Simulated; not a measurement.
# Zr4Ga5Ge, r2SCAN: a self-consistent calculation at fixed positions

Program: an electronic-structure code (development build), plane waves with its own PAW datasets. The cell is a crystal's, with a point defect. It was generated, and needn't be a real material.

## Input

Lengths are in Å, energies in eV and positions fractional. Keys for the starting density, mixing and convergence are left out.

```yaml
crystal:
  lattice:
    - [-4.705587, -0.043373, 2.713802]
    - [4.792448, 0.079254, 2.863031]
    - [0.132732, 6.758417, 2.83331]
  atoms:
    - { symbol: Zr, position: [0.777351, 0.127623, 0.111948] }
    - { symbol: Zr, position: [0.203213, 0.862401, 0.894571] }
    - { symbol: Zr, position: [0.869353, 0.007066, 0.638197] }
    - { symbol: Zr, position: [0.584653, 0.461717, 0.373777] }
    - { symbol: Ga, position: [0.57143, 0.564952, 0.960623] }
    - { symbol: Ga, position: [0.309529, 0.804094, 0.482343] }
    - { symbol: Ga, position: [0.231237, 0.609114, 0.238291] }
    - { symbol: Ga, position: [0.784787, 0.398715, 0.796687] }
    - { symbol: Ga, position: [0.35553, 0.482955, 0.713379] }
    - { symbol: Ge, position: [0.210454, 0.050261, 0.264525] }
kpoints:
  mp_grid: { grid: [4, 4, 3], shift: [0.0, 0.0, 0.0] }
magnetization:
  spin_polarized: false
scf:
  occupations: { method: fermi_dirac }
  lower_state_search: "off"
hamiltonian:
  pseudopotentials: { kind: paw }
  xc: r2scan
basis:
  ecutwfc: 500
```

## Result

- Free energy: -40036.7806 eV per cell, -4003.6781 eV per atom (its zero depends on the PAW datasets)
- Energy extrapolated to zero smearing: -40036.7162 eV per cell
- Valence electrons: 127
- k-points at the start of the run: 26
- Spin: not polarised

Electrons near each atom are the smooth valence density's integral over a sphere (radii in Å: Zr 1.40, Ga 1.40, Ge 1.40). The spheres may overlap, only waves up to 11 Å⁻¹ are summed, and the values aren't ionic charges.

| Atom | Electrons |
|---|---|
| Zr 1 | 10.07 |
| Zr 2 | 10.03 |
| Zr 3 | 10.08 |
| Zr 4 | 10.08 |
| Ga 5 | 12.61 |
| Ga 6 | 12.64 |
| Ga 7 | 12.55 |
| Ga 8 | 12.61 |
| Ga 9 | 12.54 |
| Ge 10 | 13.44 |

Long-wave Fourier components of the smooth valence density, as its integral over the cell times exp(-iG·r), in electrons:

| h k l | d, Å | Re | Im |
|---|---|---|---|
| 0 0 1 | 6.738 | 2.25 | 0.20 |
| 1 -1 0 | 4.746 | -0.21 | -1.45 |
| 0 1 1 | 4.619 | -4.25 | -17.0 |
| 0 1 0 | 4.548 | -11.5 | 8.17 |
| 1 0 0 | 4.477 | -11.6 | -14.6 |
| 1 0 1 | 4.471 | -16.3 | 12.7 |
| 1 -1 -1 | 3.928 | 4.38 | -8.52 |
| 1 -1 1 | 3.834 | -1.49 | 1.63 |
| 0 0 2 | 3.369 | -17.1 | 8.25 |
| 0 1 2 | 3.344 | 1.06 | 1.54 |
| 1 0 -1 | 3.265 | 16.6 | 13.4 |
| 0 1 -1 | 3.264 | -8.59 | 7.91 |
| 1 0 2 | 3.258 | -5.46 | 1.78 |
| 1 1 1 | 2.787 | -0.63 | -0.21 |

This state isn't known to be the ground state.
